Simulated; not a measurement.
# N4Ca2C2H4Hf2, a composed functional: a self-consistent calculation at fixed positions

Program: an electronic-structure code (development build), plane waves with its own PAW datasets. The cell is a stack of two films. It was generated, and needn't be a real material.

## Input

Lengths are in Å, energies in eV and positions fractional. Keys for the starting density, mixing and convergence are left out.

```yaml
crystal:
  lattice:
    - [3.541482, -0.004283, 0.008104]
    - [-1.665864, -4.002471, -0.085905]
    - [0.029574, 0.260249, 13.244469]
  atoms:
    - { symbol: "N", position: [0.049121, 0.89932, 0.260471] }
    - { symbol: "N", position: [0.609179, 0.03081, 0.586309] }
    - { symbol: "N", position: [0.263647, 0.352963, 0.207463] }
    - { symbol: "N", position: [0.832422, 0.474725, 0.535846] }
    - { symbol: Ca, position: [0.875789, 0.554938, 0.068473] }
    - { symbol: Ca, position: [0.43311, 0.690398, 0.396812] }
    - { symbol: C, position: [0.158093, 0.121683, 0.234268] }
    - { symbol: C, position: [0.719323, 0.253291, 0.560831] }
    - { symbol: H, position: [0.62004, 0.543465, 0.714638] }
    - { symbol: H, position: [0.234598, 0.936267, 0.862556] }
    - { symbol: H, position: [0.928087, 0.239599, 0.788329] }
    - { symbol: H, position: [0.5383, 0.629269, 0.936356] }
    - { symbol: Hf, position: [0.966419, 0.200174, 0.677975] }
    - { symbol: Hf, position: [0.576794, 0.589565, 0.826254] }
kpoints:
  mp_grid: { grid: [6, 5, 2], shift: [0.5, 0.0, 0.5] }
magnetization:
  spin_polarized: false
scf:
  occupations: { method: fermi_dirac, width: 0.1045 }
  lower_state_search: "off"
hamiltonian:
  pseudopotentials: { kind: paw }
  xc: { exchange: { pbe: 0.11, slater: 0.89 }, correlation: vwn5 }
basis:
  ecutwfc: 420
```

## Result

- Free energy: -36615.7104 eV per cell, -2615.4079 eV per atom (its zero depends on the PAW datasets)
- Energy extrapolated to zero smearing: -36615.6252 eV per cell
- Valence electrons: 104
- k-points at the start of the run: 30
- Spin: not polarised

Electrons near each atom are the smooth valence density's integral over a sphere (radii in Å: N 1.02, Ca 1.40, C 1.06, H 0.66, Hf 1.40). The spheres may overlap, only waves up to 11 Å⁻¹ are summed, and the values aren't ionic charges.

| Atom | Electrons |
|---|---|
| N 1 | 5.97 |
| N 2 | 6.58 |
| N 3 | 5.87 |
| N 4 | 6.02 |
| Ca 5 | 8.35 |
| Ca 6 | 8.34 |
| C 7 | 7.34 |
| C 8 | 7.95 |
| H 9 | 0.84 |
| H 10 | 0.57 |
| H 11 | 0.87 |
| H 12 | 0.88 |
| Hf 13 | 25.48 |
| Hf 14 | 24.54 |

Long-wave Fourier components of the smooth valence density, as its integral over the cell times exp(-iG·r), in electrons:

| h k l | d, Å | Re | Im |
|---|---|---|---|
| 0 0 1 | 13.236 | -7.95 | 30.1 |
| 0 0 2 | 6.618 | -25.0 | -6.91 |
| 0 0 3 | 4.412 | -3.56 | -0.89 |
| 0 1 0 | 4.002 | -18.0 | -6.23 |
| 0 1 -1 | 3.874 | -25.8 | 20.8 |
| 0 1 1 | 3.789 | -2.89 | 5.89 |
| 0 1 -2 | 3.487 | 28.6 | 23.7 |
| 0 1 2 | 3.365 | -34.4 | -6.43 |
| 0 0 4 | 3.309 | -7.90 | -6.64 |
| 1 0 0 | 3.271 | 3.01 | 15.6 |
| 1 -1 0 | 3.205 | 17.7 | 17.0 |
| 1 0 -1 | 3.184 | 13.9 | 1.75 |
| 1 0 1 | 3.167 | -26.9 | -3.65 |
| 1 -1 1 | 3.130 | -3.93 | -5.32 |

This state isn't known to be the ground state.
